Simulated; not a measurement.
# Zr4O4S4, r2SCAN: a self-consistent calculation at fixed positions

Program: an electronic-structure code (development build), plane waves with its own PAW datasets. The cell is strained, with displaced atoms. It was generated, and needn't be a real material.

## Input

Lengths are in Å, energies in eV and positions fractional. Keys for the starting density, mixing and convergence are left out.

```yaml
crystal:
  lattice:
    - [5.554261, 0.025425, -0.020872]
    - [0.025425, 5.514734, -0.013978]
    - [-0.020872, -0.013978, 5.583501]
  atoms:
    - { symbol: Zr, position: [0.309106, 0.302063, 0.322605] }
    - { symbol: Zr, position: [0.181974, 0.678828, 0.798625] }
    - { symbol: Zr, position: [0.813759, 0.193603, 0.690012] }
    - { symbol: Zr, position: [0.696604, 0.825154, 0.183497] }
    - { symbol: O, position: [0.92721, 0.92517, 0.925368] }
    - { symbol: O, position: [0.57214, 0.065347, 0.42624] }
    - { symbol: O, position: [0.429444, 0.571829, 0.064224] }
    - { symbol: O, position: [0.071525, 0.430219, 0.562004] }
    - { symbol: S, position: [0.571373, 0.566721, 0.569825] }
    - { symbol: S, position: [0.932037, 0.428923, 0.076513] }
    - { symbol: S, position: [0.065129, 0.924588, 0.420508] }
    - { symbol: S, position: [0.42587, 0.081867, 0.919863] }
kpoints:
  mp_grid: { grid: [3, 3, 3], shift: [0.5, 0.0, 0.0] }
magnetization:
  spin_polarized: false
scf:
  occupations: { method: fermi_dirac }
  lower_state_search: "off"
hamiltonian:
  pseudopotentials: { kind: paw }
  xc: r2scan
basis:
  ecutwfc: 500
```

## Result

- Free energy: -22699.1390 eV per cell, -1891.5949 eV per atom (its zero depends on the PAW datasets)
- Energy extrapolated to zero smearing: -22699.1390 eV per cell
- Valence electrons: 96
- k-points at the start of the run: 14
- Spin: not polarised

Electrons near each atom are the smooth valence density's integral over a sphere (radii in Å: Zr 1.40, O 0.95, S 1.32). The spheres may overlap, only waves up to 11 Å⁻¹ are summed, and the values aren't ionic charges.

| Atom | Electrons |
|---|---|
| Zr 1 | 10.35 |
| Zr 2 | 10.34 |
| Zr 3 | 10.28 |
| Zr 4 | 10.37 |
| O 5 | 5.86 |
| O 6 | 5.87 |
| O 7 | 5.77 |
| O 8 | 5.89 |
| S 9 | 5.65 |
| S 10 | 5.64 |
| S 11 | 5.68 |
| S 12 | 5.60 |

Long-wave Fourier components of the smooth valence density, as the integral over the cell of the density times exp(-iG·r), in electrons:

| h k l | d, Å | Re | Im |
|---|---|---|---|
| 0 0 1 | 5.583 | -1.02 | 0.44 |
| 1 0 0 | 5.554 | 1.11 | 0.30 |
| 0 1 0 | 5.514 | 0.17 | -0.76 |
| 1 0 -1 | 3.952 | -0.49 | -10.6 |
| 0 1 -1 | 3.933 | 0.57 | 14.0 |
| 1 1 0 | 3.931 | -1.08 | 13.9 |
| 1 0 1 | 3.923 | 0.24 | 12.9 |
| 0 1 1 | 3.914 | 0.32 | 10.9 |
| 1 -1 0 | 3.895 | 0.01 | 12.4 |
| 1 1 -1 | 3.228 | 3.66 | -17.5 |
| 1 1 1 | 3.201 | 3.47 | 17.7 |
| 1 -1 -1 | 3.197 | 3.91 | 17.2 |
| 1 -1 1 | 3.192 | 4.15 | -16.8 |
| 0 0 2 | 2.792 | 1.60 | 0.69 |

This state isn't known to be the ground state.
